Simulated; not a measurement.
# Ca6KBiCs2, r2SCAN with spin-orbit coupling: a self-consistent calculation at fixed positions

Program: an electronic-structure code (development build), plane waves with its own PAW datasets. The cell is a known structure type with other elements put in, at an estimated volume. It was generated, and needn't be a real material.

## Input

Lengths are in Å, energies in eV and positions fractional. Keys for the starting density, mixing and convergence are left out.

```yaml
crystal:
  lattice:
    - [0.0, 5.320067, 5.320067]
    - [5.320067, 0.0, 5.320067]
    - [5.320067, 5.320067, 0.0]
  atoms:
    - { symbol: Ca, position: [0.77, 0.23, 0.23] }
    - { symbol: Ca, position: [0.23, 0.77, 0.23] }
    - { symbol: Ca, position: [0.23, 0.77, 0.77] }
    - { symbol: Ca, position: [0.77, 0.23, 0.77] }
    - { symbol: Ca, position: [0.23, 0.23, 0.77] }
    - { symbol: Ca, position: [0.77, 0.77, 0.23] }
    - { symbol: K, position: [0.5, 0.5, 0.5] }
    - { symbol: Bi, position: [0.0, 0.0, 0.0] }
    - { symbol: Cs, position: [0.25, 0.25, 0.25] }
    - { symbol: Cs, position: [0.75, 0.75, 0.75] }
kpoints:
  mp_grid: { grid: [3, 3, 3], shift: [0.0, 0.0, 0.0] }
magnetization:
  noncollinear: true
  spin_orbit: true
scf:
  occupations: { method: gaussian, width: 0.0337 }
hamiltonian:
  pseudopotentials: { kind: paw_fr }
  xc: r2scan
basis:
  ecutwfc: 500
```

## Result

- Free energy: -36175.4797 eV per cell, -3617.5480 eV per atom (its zero depends on the PAW datasets)
- Energy extrapolated to zero smearing: -36175.4694 eV per cell
- Valence electrons: 102
- k-points at the start of the run: 4
- Spin: spinor wavefunctions, with every site's spin moment under 0.01 μB

Electrons near each atom are the smooth valence density's integral over a sphere (radii in Å: Ca 1.40, K 1.40, Bi 1.40, Cs 1.40). The spheres may overlap, only waves up to 11 Å⁻¹ are summed, and the values aren't ionic charges.

| Atom | Electrons |
|---|---|
| Ca 1 | 8.76 |
| Ca 2 | 8.76 |
| Ca 3 | 8.76 |
| Ca 4 | 8.76 |
| Ca 5 | 8.76 |
| Ca 6 | 8.76 |
| K 7 | 8.10 |
| Bi 8 | 13.98 |
| Cs 9 | 6.73 |
| Cs 10 | 6.73 |

Long-wave Fourier components of the smooth valence density, as its integral over the cell times exp(-iG·r), in electrons:

| h k l | d, Å | Re | Im |
|---|---|---|---|
| 0 0 1 | 6.143 | 11.5 | 0.00 |
| 0 1 0 | 6.143 | 11.5 | 0.00 |
| 1 0 0 | 6.143 | 11.5 | 0.00 |
| 1 1 1 | 6.143 | 11.5 | 0.00 |
| 0 1 1 | 5.320 | 23.2 | 0.00 |
| 1 0 1 | 5.320 | 23.2 | 0.00 |
| 1 1 0 | 5.320 | 23.2 | 0.00 |
| 0 1 -1 | 3.762 | 11.9 | 0.00 |
| 1 0 -1 | 3.762 | 11.9 | 0.00 |
| 1 1 2 | 3.762 | 11.9 | 0.00 |
| 1 2 1 | 3.762 | 11.9 | 0.00 |
| 1 -1 0 | 3.762 | 11.9 | 0.00 |
| 2 1 1 | 3.762 | 11.9 | 0.00 |
| 0 1 2 | 3.208 | 2.14 | 0.00 |

A later search on this cell and these settings reached a lower state, so the state above isn't the ground state.
